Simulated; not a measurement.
# Tm4S8Mg2, r2SCAN: a self-consistent calculation at fixed positions

Program: an electronic-structure code (development build), plane waves with its own PAW datasets. The cell is a known structure type with other elements put in, at an estimated volume. It was generated, and needn't be a real material.

## Input

Lengths are in Å, energies in eV and positions fractional. Keys for the starting density, mixing and convergence are left out.

```yaml
crystal:
  lattice:
    - [0.0, 5.453048, 5.453048]
    - [5.453048, 0.0, 5.453048]
    - [5.453048, 5.453048, 0.0]
  atoms:
    - { symbol: Tm, position: [0.625, 0.625, 0.625] }
    - { symbol: Tm, position: [0.125, 0.625, 0.625] }
    - { symbol: Tm, position: [0.625, 0.625, 0.125] }
    - { symbol: Tm, position: [0.625, 0.125, 0.625] }
    - { symbol: S, position: [0.374, 0.374, 0.374] }
    - { symbol: S, position: [0.372, 0.876, 0.876] }
    - { symbol: S, position: [0.374, 0.374, 0.878] }
    - { symbol: S, position: [0.876, 0.372, 0.876] }
    - { symbol: S, position: [0.878, 0.374, 0.374] }
    - { symbol: S, position: [0.876, 0.876, 0.876] }
    - { symbol: S, position: [0.374, 0.878, 0.374] }
    - { symbol: S, position: [0.876, 0.876, 0.372] }
    - { symbol: Mg, position: [0.0, 0.0, 0.0] }
    - { symbol: Mg, position: [0.25, 0.25, 0.25] }
kpoints:
  mp_grid: { grid: [3, 3, 3], shift: [0.0, 0.0, 0.0] }
magnetization:
  spin_polarized: false
scf:
  occupations: { method: fermi_dirac, width: 0.0751 }
  lower_state_search: standard
hamiltonian:
  pseudopotentials: { kind: paw }
  xc: r2scan
basis:
  ecutwfc: 500
```

## Result

- Free energy: -62813.0612 eV per cell, -4486.6472 eV per atom (its zero depends on the PAW datasets)
- Energy extrapolated to zero smearing: -62812.6610 eV per cell
- Valence electrons: 160
- k-points at the start of the run: 14 (the crystal's symmetry wasn't imposed)
- Spin: not polarised

Electrons near each atom are the smooth valence density's integral over a sphere (radii in Å: Tm 1.40, S 1.32, Mg 1.40). The spheres may overlap, only waves up to 11 Å⁻¹ are summed, and the values aren't ionic charges.

| Atom | Electrons |
|---|---|
| Tm 1 | 20.83 |
| Tm 2 | 20.83 |
| Tm 3 | 20.83 |
| Tm 4 | 20.83 |
| S 5 | 5.42 |
| S 6 | 5.42 |
| S 7 | 5.42 |
| S 8 | 5.42 |
| S 9 | 5.42 |
| S 10 | 5.42 |
| S 11 | 5.42 |
| S 12 | 5.42 |
| Mg 13 | 9.32 |
| Mg 14 | 9.32 |

Long-wave Fourier components of the smooth valence density, as its integral over the cell times exp(-iG·r), in electrons:

| h k l | d, Å | Re | Im |
|---|---|---|---|
| 0 1 0 | 6.297 | -19.8 | 19.8 |
| 1 0 0 | 6.297 | -19.8 | 19.8 |
| 0 0 1 | 6.297 | -19.8 | 19.8 |
| 1 1 1 | 6.297 | -19.8 | -19.8 |
| 1 -1 0 | 3.856 | 15.5 | 0.00 |
| 0 1 -1 | 3.856 | 15.5 | 0.00 |
| 1 0 -1 | 3.856 | 15.5 | 0.00 |
| 1 1 2 | 3.856 | 15.5 | 0.00 |
| 1 2 1 | 3.856 | 15.5 | 0.00 |
| 2 1 1 | 3.856 | 15.5 | 0.00 |
| 1 -1 1 | 3.288 | 30.7 | -30.7 |
| 1 -1 -1 | 3.288 | 30.7 | 30.7 |
| 0 2 1 | 3.288 | 30.7 | 30.7 |
| 1 1 -1 | 3.288 | 30.7 | -30.7 |

This state isn't known to be the ground state.
